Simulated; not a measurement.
# O2Ca2Os2, a composed functional: a self-consistent calculation at fixed positions

Program: an electronic-structure code (development build), plane waves with its own PAW datasets. The cell is a known structure type with other elements put in, at an estimated volume. It was generated, and needn't be a real material.

## Input

Lengths are in Å, energies in eV and positions fractional. Keys for the starting density, mixing and convergence are left out.

```yaml
crystal:
  lattice:
    - [3.958556, 0.0, 0.0]
    - [0.0, 3.958556, 0.0]
    - [0.0, 0.0, 6.803476]
  atoms:
    - { symbol: O, position: [0.0, 0.0, 0.0] }
    - { symbol: O, position: [0.5, 0.5, 0.0] }
    - { symbol: Ca, position: [0.5, 0.0, 0.6616] }
    - { symbol: Ca, position: [0.0, 0.5, 0.3384] }
    - { symbol: Os, position: [0.5, 0.0, 0.2197] }
    - { symbol: Os, position: [0.0, 0.5, 0.7803] }
kpoints:
  mp_grid: { grid: [3, 3, 2], shift: [0, 0, 0] }
magnetization:
  spin_polarized: false
scf:
  occupations: { method: fermi_dirac }
hamiltonian:
  pseudopotentials: { kind: paw }
  xc: { preset: r2scan0, exx: 0.266 }
basis:
  ecutwfc: 500
```

## Result

The hybrid ran on the mesh above. Its free energy and density were then corrected to a 5×5×3 mesh, by adding the change that an r2SCAN run showed between the two meshes.

- Free energy: -27554.2551 eV per cell, -4592.3759 eV per atom (its zero depends on the PAW datasets)
- Valence electrons: 64
- k-points at the start of the run: 6
- Spin: not polarised

Electrons near each atom are the smooth valence density's integral over a sphere (radii in Å: O 0.95, Ca 1.40, Os 1.40). The spheres may overlap, only waves up to 11 Å⁻¹ are summed, and the values aren't ionic charges.

| Atom | Electrons |
|---|---|
| O 1 | 5.44 |
| O 2 | 5.44 |
| Ca 3 | 8.56 |
| Ca 4 | 8.56 |
| Os 5 | 14.41 |
| Os 6 | 14.41 |

Long-wave Fourier components of the smooth valence density, as its integral over the cell times exp(-iG·r), in electrons:

| h k l | d, Å | Re | Im |
|---|---|---|---|
| 0 0 1 | 6.803 | 7.57 | 0.00 |
| 0 1 1 | 3.421 | 0.00 | -9.55 |
| 0 1 -1 | 3.421 | 0.00 | 9.55 |
| 1 0 1 | 3.421 | 0.00 | 9.55 |
| 1 0 -1 | 3.421 | 0.00 | -9.55 |
| 0 0 2 | 3.402 | -14.8 | 0.00 |
| 1 1 0 | 2.799 | -18.9 | 0.00 |
| 1 -1 0 | 2.799 | -18.9 | 0.00 |
| 1 1 1 | 2.589 | 10.2 | 0.00 |
| 1 1 -1 | 2.589 | 10.2 | 0.00 |
| 1 -1 1 | 2.589 | 10.2 | 0.00 |
| 1 -1 -1 | 2.589 | 10.2 | 0.00 |
| 0 1 2 | 2.580 | 0.00 | -14.2 |
| 0 1 -2 | 2.580 | 0.00 | 14.2 |

This state isn't known to be the ground state.
